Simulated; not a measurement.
# S4Nb2Sn2, LDA with spin-orbit coupling: a self-consistent calculation at fixed positions

Program: an electronic-structure code (development build), plane waves with its own PAW datasets. The cell is strained, with displaced atoms. It was generated, and needn't be a real material.

## Input

Lengths are in Å, energies in eV and positions fractional. Keys for the starting density, mixing and convergence are left out.

```yaml
crystal:
  lattice:
    - [3.398683, -0.001629, -0.0005]
    - [-1.700752, 2.941911, 0.000634]
    - [-0.002615, 0.002317, 17.758873]
  atoms:
    - { symbol: S, position: [0.092783, 0.051817, 0.162499] }
    - { symbol: S, position: [0.014051, 0.011799, 0.675124] }
    - { symbol: S, position: [0.07842, 0.078964, 0.335332] }
    - { symbol: S, position: [0.067566, 0.982929, 0.827241] }
    - { symbol: Nb, position: [0.302643, 0.71013, 0.245255], spin: 1, spin_axis: [-0.00015, 0.00013, 1.0] }
    - { symbol: Nb, position: [0.690385, 0.379961, 0.747477], spin: 1, spin_axis: [-0.00015, 0.00013, 1.0] }
    - { symbol: Sn, position: [0.966735, 0.998522, 0.991644] }
    - { symbol: Sn, position: [0.987235, 0.016682, 0.495727] }
kpoints:
  mp_grid: { grid: [6, 6, 1], shift: [0.0, 0.0, 0.5] }
magnetization:
  noncollinear: true
  spin_orbit: true
scf:
  occupations: { method: fermi_dirac }
hamiltonian:
  pseudopotentials: { kind: paw_fr }
  xc: lda
basis:
  ecutwfc: 420
```

## Result

- Free energy: -24133.8893 eV per cell, -3016.7362 eV per atom (its zero depends on the PAW datasets)
- Energy extrapolated to zero smearing: -24133.8327 eV per cell
- Valence electrons: 78
- k-points at the start of the run: 36
- Spin: spinor wavefunctions, with every site's spin moment under 0.01 μB

Electrons near each atom are the smooth valence density's integral over a sphere (radii in Å: S 1.32, Nb 1.40, Sn 1.40). The spheres may overlap, only waves up to 11 Å⁻¹ are summed, and the values aren't ionic charges.

| Atom | Electrons |
|---|---|
| S 1 | 5.55 |
| S 2 | 5.68 |
| S 3 | 5.41 |
| S 4 | 5.59 |
| Nb 5 | 11.61 |
| Nb 6 | 11.91 |
| Sn 7 | 12.05 |
| Sn 8 | 12.05 |

Long-wave Fourier components of the smooth valence density, as the integral over the cell of the density times exp(-iG·r), in electrons:

| h k l | d, Å | Re | Im |
|---|---|---|---|
| 0 0 1 | 17.759 | 0.31 | 0.73 |
| 0 0 2 | 8.879 | -9.40 | 0.98 |
| 0 0 3 | 5.920 | -0.56 | -1.03 |
| 0 0 4 | 4.440 | 32.0 | 4.97 |
| 0 0 5 | 3.552 | -0.07 | 2.47 |
| 0 0 6 | 2.960 | 12.5 | 1.95 |
| 1 -1 0 | 2.944 | 17.3 | -1.55 |
| 1 0 0 | 2.942 | 20.2 | -1.65 |
| 0 1 0 | 2.941 | 19.0 | -0.81 |
| 1 -1 -1 | 2.905 | -10.5 | -3.75 |
| 1 -1 1 | 2.904 | 9.92 | 2.57 |
| 1 0 -1 | 2.902 | 13.1 | -0.28 |
| 1 0 1 | 2.902 | -13.7 | 0.71 |
| 0 1 1 | 2.902 | 9.22 | -0.89 |

This state isn't known to be the ground state.
